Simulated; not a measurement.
# CeIn2Cr2C, r2SCAN: a self-consistent calculation at fixed positions

Program: an electronic-structure code (development build), plane waves with its own PAW datasets. The cell is a known structure type with other elements put in, then strained and with its atoms displaced. It was generated, and needn't be a real material.

## Input

Lengths are in Å, energies in eV and positions fractional. Keys for the starting density, mixing and convergence are left out.

```yaml
crystal:
  lattice:
    - [4.0457, -0.067969, -0.062165]
    - [-0.067969, 4.431406, -0.032765]
    - [-0.081881, -0.043156, 5.761497]
  atoms:
    - { symbol: Ce, position: [0.021323, 0.995739, 0.007603] }
    - { symbol: In, position: [0.487014, 0.510614, 0.222727] }
    - { symbol: In, position: [0.494943, 0.477956, 0.76704] }
    - { symbol: Cr, position: [0.99573, 0.48197, 0.506016] }
    - { symbol: Cr, position: [0.493151, 0.999063, 0.505373] }
    - { symbol: C, position: [0.999692, 0.0128, 0.496067] }
kpoints:
  mp_grid: { grid: [5, 4, 3], shift: [0.0, 0.5, 0.0] }
magnetization:
  spin_polarized: false
scf:
  occupations: { method: fermi_dirac, width: 0.0711 }
  lower_state_search: standard
hamiltonian:
  pseudopotentials: { kind: paw }
  xc: r2scan
basis:
  ecutwfc: 500
```

## Result

- Free energy: -24828.9886 eV per cell, -4138.1648 eV per atom (its zero depends on the PAW datasets)
- Energy extrapolated to zero smearing: -24828.9238 eV per cell
- Valence electrons: 70
- k-points at the start of the run: 30
- Spin: not polarised

Electrons near each atom are the smooth valence density's integral over a sphere (radii in Å: Ce 1.40, In 1.40, Cr 1.40, C 1.06). The spheres may overlap, only waves up to 11 Å⁻¹ are summed, and the values aren't ionic charges.

| Atom | Electrons |
|---|---|
| Ce 1 | 9.28 |
| In 2 | 11.87 |
| In 3 | 11.92 |
| Cr 4 | 13.60 |
| Cr 5 | 13.69 |
| C 6 | 3.70 |

Long-wave Fourier components of the smooth valence density, as its integral over the cell times exp(-iG·r), in electrons:

| h k l | d, Å | Re | Im |
|---|---|---|---|
| 0 0 1 | 5.759 | -16.3 | 0.47 |
| 0 1 0 | 4.429 | -9.07 | -2.00 |
| 1 0 0 | 4.043 | -9.10 | -2.17 |
| 0 1 -1 | 3.538 | -1.21 | 1.88 |
| 0 1 1 | 3.485 | 2.31 | 1.05 |
| 1 0 -1 | 3.357 | 0.85 | -0.34 |
| 1 0 1 | 3.263 | -0.13 | -1.05 |
| 1 -1 0 | 3.035 | 3.17 | 0.25 |
| 1 1 0 | 2.939 | 2.94 | -1.04 |
| 0 0 2 | 2.880 | 10.4 | -2.50 |
| 1 -1 -1 | 2.698 | 19.1 | -0.35 |
| 1 -1 1 | 2.672 | 22.2 | -1.81 |
| 1 1 -1 | 2.652 | 21.4 | 2.42 |
| 1 1 1 | 2.584 | 18.8 | 0.70 |

This state isn't known to be the ground state.
